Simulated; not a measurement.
# CrRb2F6, BLYP +U: a self-consistent calculation at fixed positions

Program: an electronic-structure code (development build), plane waves with its own PAW datasets. The cell is strained, with displaced atoms. It was generated, and needn't be a real material. It carries a charge of +1 e.

## Input

Lengths are in Å, energies in eV and positions fractional. Keys for the starting density, mixing and convergence are left out.

```yaml
crystal:
  lattice:
    - [-0.066367, 4.260037, 4.428127]
    - [4.320661, 0.082644, 4.279116]
    - [4.282241, 4.072606, 0.121064]
  atoms:
    - { symbol: Cr, position: [0.000967, 0.999468, 0.993694] }
    - { symbol: Rb, position: [0.201691, 0.258602, 0.280105] }
    - { symbol: Rb, position: [0.805359, 0.720832, 0.711987] }
    - { symbol: F, position: [0.801548, 0.157134, 0.229745] }
    - { symbol: F, position: [0.185575, 0.810743, 0.197892] }
    - { symbol: F, position: [0.199927, 0.778721, 0.808524] }
    - { symbol: F, position: [0.7995, 0.198988, 0.829668] }
    - { symbol: F, position: [0.204341, 0.194309, 0.777082] }
    - { symbol: F, position: [0.780152, 0.783848, 0.20057] }
kpoints:
  mp_grid: { grid: [4, 4, 4], shift: [0.5, 0.0, 0.0] }
magnetization:
  spin_polarized: true
  magnetic_field: -6.29
scf:
  occupations: { method: fermi_dirac }
hamiltonian:
  pseudopotentials: { kind: paw }
  xc: blyp
  hubbard:
    projectors: all-electron-ortho-atomic
    sites: [{ species: Cr, l: d, u_eff: 2.78 }]
total_charge: 1
basis:
  ecutwfc: 420
```

## Result

- Free energy: -14815.0816 eV per cell, -1646.1202 eV per atom (its zero depends on the PAW datasets)
- Energy extrapolated to zero smearing: -14815.0805 eV per cell
- Valence electrons: 73
- k-points at the start of the run: 32
- Spin: collinear
- Total spin moment of the cell: about -1.0 μB

Electrons near each atom are the smooth valence density's integral over a sphere (radii in Å: Cr 1.40, Rb 1.40, F 0.96). The spheres may overlap, only waves up to 11 Å⁻¹ are summed, and the values aren't ionic charges. The spin moments are the program's own, from other spheres that don't overlap.

| Atom | Electrons | Spin moment, μB |
|---|---|---|
| Cr 1 | 18.24 | -0.67 |
| Rb 2 | 7.43 | 0.00 |
| Rb 3 | 7.44 | 0.00 |
| F 4 | 6.77 | -0.04 |
| F 5 | 6.82 | 0.02 |
| F 6 | 6.72 | -0.02 |
| F 7 | 6.91 | 0.03 |
| F 8 | 6.75 | -0.04 |
| F 9 | 6.69 | -0.01 |

Eigenvalues of the Hubbard occupation matrices (spin up; spin down):

- Cr 1 3d: 0.24 0.29 0.30 0.36 0.39; 0.33 0.34 0.38 0.41 0.97

Long-wave Fourier components of the smooth valence density, as the integral over the cell of the density times exp(-iG·r), in electrons:

| h k l | d, Å | Re | Im |
|---|---|---|---|
| 1 0 0 | 5.062 | 27.2 | 0.20 |
| 1 1 1 | 4.958 | 24.0 | 1.04 |
| 0 1 0 | 4.826 | 22.4 | 1.13 |
| 0 0 1 | 4.766 | 19.7 | -0.34 |
| 0 1 1 | 4.334 | 14.3 | -1.08 |
| 1 1 0 | 4.286 | 13.1 | 0.86 |
| 1 0 1 | 4.118 | 15.2 | 0.60 |
| 2 1 1 | 3.069 | 11.3 | -0.64 |
| 1 0 -1 | 3.055 | 8.22 | -0.16 |
| 1 2 1 | 3.039 | 11.1 | -4.31 |
| 1 -1 0 | 3.022 | 11.3 | 0.10 |
| 1 1 2 | 2.949 | 11.1 | 5.70 |
| 0 1 -1 | 2.879 | 9.84 | 2.97 |
| 1 -1 -1 | 2.636 | 0.70 | 1.06 |

This state isn't known to be the ground state.
